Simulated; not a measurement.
# P2O8Y2, a composed functional: a self-consistent calculation at fixed positions

Program: an electronic-structure code (development build), plane waves with its own PAW datasets. The cell matches entry 8104397 of the Crystallography Open Database, at 0.969 times its volume per atom.

## Input

Lengths are in Å, energies in eV and positions fractional. Keys for the starting density, mixing and convergence are left out.

```yaml
crystal:
  lattice:
    - [-3.40346269, 3.40346269, 2.98681314]
    - [3.40346269, -3.40346269, 2.98681314]
    - [3.40346269, 3.40346269, -2.98681314]
  atoms:
    - { symbol: P, position: [0.625, 0.375, 0.25] }
    - { symbol: P, position: [0.375, 0.625, 0.75] }
    - { symbol: O, position: [0.298, 0.234, 0.064] }
    - { symbol: O, position: [0.234, 0.67, 0.936] }
    - { symbol: O, position: [0.67, 0.234, 0.436] }
    - { symbol: O, position: [0.234, 0.298, 0.564] }
    - { symbol: O, position: [0.702, 0.766, 0.936] }
    - { symbol: O, position: [0.766, 0.702, 0.436] }
    - { symbol: O, position: [0.33, 0.766, 0.564] }
    - { symbol: O, position: [0.766, 0.33, 0.064] }
    - { symbol: "Y", position: [0.875, 0.125, 0.75] }
    - { symbol: "Y", position: [0.125, 0.875, 0.25] }
kpoints:
  mp_grid: { grid: [4, 4, 4], shift: [0.5, 0.5, 0.5] }
magnetization:
  spin_polarized: false
scf:
  occupations: { method: fermi_dirac }
  lower_state_search: "off"
hamiltonian:
  pseudopotentials: { kind: paw }
  xc: { exchange: { rpw86: 0.29, slater: 0.71 }, correlation: lyp }
basis:
  ecutwfc: 420
```

## Result

- Free energy: -13427.0983 eV per cell, -1118.9249 eV per atom (its zero depends on the PAW datasets)
- Energy extrapolated to zero smearing: -13427.0983 eV per cell
- Valence electrons: 80
- k-points at the start of the run: 11
- Spin: not polarised

Electrons near each atom are the smooth valence density's integral over a sphere (radii in Å: P 1.39, O 0.95, Y 1.40). The spheres may overlap, only waves up to 11 Å⁻¹ are summed, and the values aren't ionic charges.

| Atom | Electrons |
|---|---|
| P 1 | 10.20 |
| P 2 | 10.20 |
| O 3 | 5.93 |
| O 4 | 5.93 |
| O 5 | 5.93 |
| O 6 | 5.93 |
| O 7 | 5.93 |
| O 8 | 5.93 |
| O 9 | 5.93 |
| O 10 | 5.93 |
| Y 11 | 8.97 |
| Y 12 | 8.97 |

Long-wave Fourier components of the smooth valence density, as its integral over the cell times exp(-iG·r), in electrons:

| h k l | d, Å | Re | Im |
|---|---|---|---|
| 1 0 0 | 4.490 | 0.27 | 0.00 |
| 0 1 0 | 4.490 | 0.27 | 0.00 |
| 0 1 -1 | 4.490 | -0.27 | 0.00 |
| 1 0 -1 | 4.490 | 0.27 | 0.00 |
| 1 -1 1 | 3.404 | -21.5 | 0.00 |
| 1 -1 -1 | 3.404 | 21.5 | 0.00 |
| 0 1 1 | 2.712 | -2.81 | 0.00 |
| 0 1 -2 | 2.712 | 2.81 | 0.00 |
| 1 0 1 | 2.712 | 2.81 | 0.00 |
| 1 0 -2 | 2.712 | 2.81 | 0.00 |
| 1 -2 0 | 2.712 | 2.81 | 0.00 |
| 1 -2 1 | 2.712 | 2.81 | 0.00 |
| 2 -1 0 | 2.712 | 2.81 | 0.00 |
| 2 -1 -1 | 2.712 | -2.81 | 0.00 |

This state isn't known to be the ground state.
